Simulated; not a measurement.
# F6Er2H6, BLYP: a self-consistent calculation at fixed positions

Program: an electronic-structure code (development build), plane waves with its own PAW datasets. The cell is a known structure type with other elements put in, then strained and with its atoms displaced. It was generated, and needn't be a real material.

## Input

Lengths are in Å, energies in eV and positions fractional. Keys for the starting density, mixing and convergence are left out.

```yaml
crystal:
  lattice:
    - [6.627307, 0.003253, -0.010624]
    - [-3.310836, 5.642562, 0.058403]
    - [-0.006024, 0.034761, 3.73641]
  atoms:
    - { symbol: F, position: [0.399672, 0.302222, 0.270101] }
    - { symbol: F, position: [0.075998, 0.375584, 0.783115] }
    - { symbol: F, position: [0.670161, 0.055472, 0.246996] }
    - { symbol: F, position: [0.608292, 0.685783, 0.764646] }
    - { symbol: F, position: [0.923295, 0.602062, 0.242101] }
    - { symbol: F, position: [0.31478, 0.929852, 0.747814] }
    - { symbol: Er, position: [0.343584, 0.672826, 0.267012] }
    - { symbol: Er, position: [0.669405, 0.328774, 0.745052] }
    - { symbol: H, position: [0.282718, 0.127931, 0.257164] }
    - { symbol: H, position: [0.138779, 0.259654, 0.770149] }
    - { symbol: H, position: [0.8655, 0.14675, 0.230024] }
    - { symbol: H, position: [0.71917, 0.882178, 0.73921] }
    - { symbol: H, position: [0.878843, 0.726331, 0.268339] }
    - { symbol: H, position: [0.13728, 0.867104, 0.753722] }
kpoints:
  mp_grid: { grid: [3, 3, 5], shift: [0.5, 0.5, 0.5] }
magnetization:
  spin_polarized: false
scf:
  occupations: { method: fermi_dirac }
  lower_state_search: "off"
hamiltonian:
  pseudopotentials: { kind: paw }
  xc: blyp
basis:
  ecutwfc: 420
```

## Result

- Free energy: -29175.1985 eV per cell, -2083.9428 eV per atom (its zero depends on the PAW datasets)
- Energy extrapolated to zero smearing: -29174.6462 eV per cell
- Valence electrons: 92
- k-points at the start of the run: 23
- Spin: not polarised

Electrons near each atom are the smooth valence density's integral over a sphere (radii in Å: F 0.96, Er 1.40, H 0.66). The spheres may overlap, only waves up to 11 Å⁻¹ are summed, and the values aren't ionic charges.

| Atom | Electrons |
|---|---|
| F 1 | 6.82 |
| F 2 | 6.80 |
| F 3 | 6.78 |
| F 4 | 6.77 |
| F 5 | 6.82 |
| F 6 | 6.81 |
| Er 7 | 20.09 |
| Er 8 | 20.09 |
| H 9 | 0.92 |
| H 10 | 0.85 |
| H 11 | 0.71 |
| H 12 | 0.72 |
| H 13 | 0.92 |
| H 14 | 0.86 |

Long-wave Fourier components of the smooth valence density, as its integral over the cell times exp(-iG·r), in electrons:

| h k l | d, Å | Re | Im |
|---|---|---|---|
| 1 0 0 | 5.718 | -22.3 | 0.81 |
| 1 -1 0 | 5.712 | -21.1 | 0.32 |
| 0 1 0 | 5.643 | -18.1 | -0.33 |
| 0 0 1 | 3.736 | -0.92 | 0.05 |
| 2 -1 0 | 3.314 | 17.2 | -1.82 |
| 1 1 0 | 3.273 | 15.5 | -2.31 |
| 1 -2 0 | 3.270 | 17.9 | -0.03 |
| 1 -1 -1 | 3.144 | -16.4 | 0.41 |
| 0 1 1 | 3.142 | 18.6 | -0.86 |
| 1 0 1 | 3.137 | -14.4 | 2.81 |
| 1 0 -1 | 3.118 | 19.5 | -0.12 |
| 1 -1 1 | 3.109 | 17.1 | 1.01 |
| 0 1 -1 | 3.089 | -18.4 | -0.70 |
| 2 0 0 | 2.859 | -11.7 | 0.35 |

This state isn't known to be the ground state.
